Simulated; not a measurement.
# Al2PtAg4SbLi2, r2SCAN: a self-consistent calculation at fixed positions

Program: an electronic-structure code (development build), plane waves with its own PAW datasets. The cell is a stack of two films. It was generated, and needn't be a real material.

## Input

Lengths are in Å, energies in eV and positions fractional. Keys for the starting density, mixing and convergence are left out.

```yaml
crystal:
  lattice:
    - [4.471513, -0.013408, 0.004079]
    - [-0.014895, 4.866522, -0.014544]
    - [0.007685, -0.024669, 8.154668]
  atoms:
    - { symbol: Al, position: [0.511263, 0.656965, 0.261364] }
    - { symbol: Al, position: [0.532231, 0.133894, 0.479709] }
    - { symbol: Pt, position: [0.553852, 0.147494, 0.111212] }
    - { symbol: Ag, position: [0.031287, 0.851945, 0.369347] }
    - { symbol: Ag, position: [0.054065, 0.61916, 0.116111] }
    - { symbol: Ag, position: [0.919661, 0.3909, 0.399526] }
    - { symbol: Ag, position: [0.080175, 0.195648, 0.884544] }
    - { symbol: Sb, position: [0.11635, 0.754577, 0.708831] }
    - { symbol: Li, position: [0.637228, 0.718888, 0.899526] }
    - { symbol: Li, position: [0.604758, 0.212517, 0.707106] }
kpoints:
  mp_grid: { grid: [4, 4, 3], shift: [0.0, 0.5, 0.0] }
magnetization:
  spin_polarized: false
scf:
  occupations: { method: cold, width: 0.0872 }
  lower_state_search: "off"
hamiltonian:
  pseudopotentials: { kind: paw }
  xc: r2scan
basis:
  ecutwfc: 500
```

## Result

- Free energy: -50939.3492 eV per cell, -5093.9349 eV per atom (its zero depends on the PAW datasets)
- Energy extrapolated to zero smearing: -50939.3495 eV per cell
- Valence electrons: 121
- k-points at the start of the run: 24
- Spin: not polarised

Electrons near each atom are the smooth valence density's integral over a sphere (radii in Å: Al 1.40, Pt 1.40, Ag 1.40, Sb 1.40, Li 1.40). The spheres may overlap, only waves up to 11 Å⁻¹ are summed, and the values aren't ionic charges.

| Atom | Electrons |
|---|---|
| Al 1 | 2.38 |
| Al 2 | 2.30 |
| Pt 3 | 16.85 |
| Ag 4 | 18.62 |
| Ag 5 | 18.35 |
| Ag 6 | 18.54 |
| Ag 7 | 18.15 |
| Sb 8 | 13.14 |
| Li 9 | 2.79 |
| Li 10 | 2.99 |

Long-wave Fourier components of the smooth valence density, as its integral over the cell times exp(-iG·r), in electrons:

| h k l | d, Å | Re | Im |
|---|---|---|---|
| 0 0 1 | 8.155 | 8.35 | -19.6 |
| 0 1 0 | 4.866 | 0.33 | -1.22 |
| 1 0 0 | 4.471 | 46.4 | -7.65 |
| 0 1 -1 | 4.190 | 0.38 | -18.6 |
| 0 1 1 | 4.168 | 7.39 | -4.78 |
| 0 0 2 | 4.077 | -1.47 | 11.8 |
| 1 0 1 | 3.924 | -0.17 | -11.2 |
| 1 0 -1 | 3.918 | -22.6 | -2.63 |
| 1 -1 0 | 3.303 | -25.7 | -20.1 |
| 1 1 0 | 3.283 | -0.73 | 13.5 |
| 0 1 -2 | 3.135 | -14.4 | -16.7 |
| 0 1 2 | 3.116 | 8.28 | -7.42 |
| 1 -1 1 | 3.067 | -11.2 | 24.3 |
| 1 -1 -1 | 3.055 | 13.9 | -10.3 |

This state isn't known to be the ground state.
